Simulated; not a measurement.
# GeO4Ca2, a composed functional: a self-consistent calculation at fixed positions

Program: an electronic-structure code (development build), plane waves with its own PAW datasets. The cell matches entry 1527982 of the Crystallography Open Database, at 1.019 times its volume per atom.

## Input

Lengths are in Å, energies in eV and positions fractional. Keys for the starting density, mixing and convergence are left out.

```yaml
crystal:
  lattice:
    - [0.0, 3.723001, 0.0]
    - [3.723001, 0.0, 0.0]
    - [1.8615, 1.8615, -5.976926]
  atoms:
    - { symbol: Ge, position: [0.0, 0.0, 0.0] }
    - { symbol: O, position: [0.162, 0.162, 0.676] }
    - { symbol: O, position: [0.838, 0.838, 0.324] }
    - { symbol: O, position: [0.0, 0.5, 0.0] }
    - { symbol: O, position: [0.5, 0.0, 0.0] }
    - { symbol: Ca, position: [0.353, 0.353, 0.294] }
    - { symbol: Ca, position: [0.647, 0.647, 0.706] }
kpoints:
  mp_grid: { grid: [3, 3, 2], shift: [0, 0, 0] }
magnetization:
  spin_polarized: false
scf:
  occupations: { method: fermi_dirac }
hamiltonian:
  pseudopotentials: { kind: paw }
  xc: { exchange: pbe, correlation: pbe, exx: { coeff: 0.242 } }
total_charge: 2
basis:
  ecutwfc: 420
```

## Result

The hybrid ran on the mesh above. Its free energy and density were then corrected to a 5×5×3 mesh, by adding the change that a PBE run showed between the two meshes.

- Free energy: -10222.6562 eV per cell, -1460.3795 eV per atom (its zero depends on the PAW datasets)
- Valence electrons: 56
- k-points at the start of the run: 8
- Spin: not polarised

Electrons near each atom are the smooth valence density's integral over a sphere (radii in Å: Ge 1.40, O 0.95, Ca 1.40). The spheres may overlap, only waves up to 11 Å⁻¹ are summed, and the values aren't ionic charges.

| Atom | Electrons |
|---|---|
| Ge 1 | 14.45 |
| O 2 | 5.50 |
| O 3 | 5.50 |
| O 4 | 5.68 |
| O 5 | 5.68 |
| Ca 6 | 8.35 |
| Ca 7 | 8.35 |

Long-wave Fourier components of the smooth valence density, as its integral over the cell times exp(-iG·r), in electrons:

| h k l | d, Å | Re | Im |
|---|---|---|---|
| 0 0 1 | 5.977 | 14.0 | 0.00 |
| 0 1 0 | 3.555 | 7.66 | 0.00 |
| 0 1 1 | 3.555 | 7.66 | 0.00 |
| 1 0 0 | 3.555 | 7.66 | 0.00 |
| 1 0 1 | 3.555 | 7.66 | 0.00 |
| 0 0 2 | 2.989 | 3.52 | 0.00 |
| 0 1 2 | 2.720 | 10.3 | 0.00 |
| 0 1 -1 | 2.720 | 10.3 | 0.00 |
| 1 0 2 | 2.720 | 10.3 | 0.00 |
| 1 0 -1 | 2.720 | 10.3 | 0.00 |
| 1 1 1 | 2.633 | 18.8 | 0.00 |
| 1 -1 0 | 2.633 | 18.9 | 0.00 |
| 1 1 0 | 2.409 | -4.96 | 0.00 |
| 1 1 2 | 2.409 | -4.96 | 0.00 |

This state isn't known to be the ground state.
